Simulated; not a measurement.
# Co2Pr4O6Cl2, a composed functional: a self-consistent calculation at fixed positions

Program: an electronic-structure code (development build), plane waves with its own PAW datasets. The cell is a known structure type with other elements put in, at an estimated volume. It was generated, and needn't be a real material.

## Input

Lengths are in Å, energies in eV and positions fractional. Keys for the starting density, mixing and convergence are left out.

```yaml
crystal:
  lattice:
    - [3.95520138, 0.0, 0.0]
    - [0.0, 3.95520138, 0.0]
    - [0.0, 0.0, 14.0302746]
  atoms:
    - { symbol: Co, position: [0.25, 0.25, 0.2907] }
    - { symbol: Co, position: [0.75, 0.75, 0.7093] }
    - { symbol: Pr, position: [0.25, 0.25, 0.841] }
    - { symbol: Pr, position: [0.75, 0.75, 0.159] }
    - { symbol: O, position: [0.75, 0.25, 0.2637] }
    - { symbol: O, position: [0.25, 0.75, 0.2637] }
    - { symbol: O, position: [0.25, 0.75, 0.7363] }
    - { symbol: O, position: [0.75, 0.25, 0.7363] }
    - { symbol: Cl, position: [0.25, 0.25, 0.0736] }
    - { symbol: Cl, position: [0.75, 0.75, 0.9264] }
    - { symbol: O, position: [0.25, 0.25, 0.4265] }
    - { symbol: O, position: [0.75, 0.75, 0.5735] }
    - { symbol: Pr, position: [0.25, 0.25, 0.5945] }
    - { symbol: Pr, position: [0.75, 0.75, 0.4055] }
kpoints:
  mp_grid: { grid: [5, 5, 2], shift: [0.5, 0.5, 0.5] }
magnetization:
  spin_polarized: false
scf:
  occupations: { method: gaussian, width: 0.0108 }
  lower_state_search: "off"
hamiltonian:
  pseudopotentials: { kind: paw }
  xc: { exchange: { rpbe: 0.14, slater: 0.86 }, correlation: pbe }
basis:
  ecutwfc: 420
```

## Result

- Free energy: -42362.7296 eV per cell, -3025.9093 eV per atom (its zero depends on the PAW datasets)
- Energy extrapolated to zero smearing: -42362.7262 eV per cell
- Valence electrons: 136
- k-points at the start of the run: 6
- Spin: not polarised

Electrons near each atom are the smooth valence density's integral over a sphere (radii in Å: Co 1.39, Pr 1.40, O 0.95, Cl 1.28). The spheres may overlap, only waves up to 11 Å⁻¹ are summed, and the values aren't ionic charges.

| Atom | Electrons |
|---|---|
| Co 1 | 17.23 |
| Co 2 | 17.23 |
| Pr 3 | 10.41 |
| Pr 4 | 10.41 |
| O 5 | 5.59 |
| O 6 | 5.59 |
| O 7 | 5.59 |
| O 8 | 5.59 |
| Cl 9 | 6.17 |
| Cl 10 | 6.17 |
| O 11 | 5.54 |
| O 12 | 5.54 |
| Pr 13 | 10.37 |
| Pr 14 | 10.37 |

Long-wave Fourier components of the smooth valence density, as its integral over the cell times exp(-iG·r), in electrons:

| h k l | d, Å | Re | Im |
|---|---|---|---|
| 0 0 1 | 14.030 | -16.1 | 0.00 |
| 0 0 2 | 7.015 | -36.9 | 0.00 |
| 0 0 3 | 4.677 | 12.1 | 0.00 |
| 0 1 1 | 3.807 | -14.6 | 0.00 |
| 0 1 -1 | 3.807 | 14.6 | 0.00 |
| 1 0 1 | 3.807 | -14.6 | 0.00 |
| 1 0 -1 | 3.807 | 14.6 | 0.00 |
| 0 0 4 | 3.508 | 8.69 | 0.00 |
| 0 1 2 | 3.445 | 13.9 | 0.00 |
| 0 1 -2 | 3.445 | -13.9 | 0.00 |
| 1 0 2 | 3.445 | 13.9 | 0.00 |
| 1 0 -2 | 3.445 | -13.9 | 0.00 |
| 0 1 3 | 3.020 | 15.1 | 0.00 |
| 0 1 -3 | 3.020 | -15.1 | 0.00 |

This state isn't known to be the ground state.
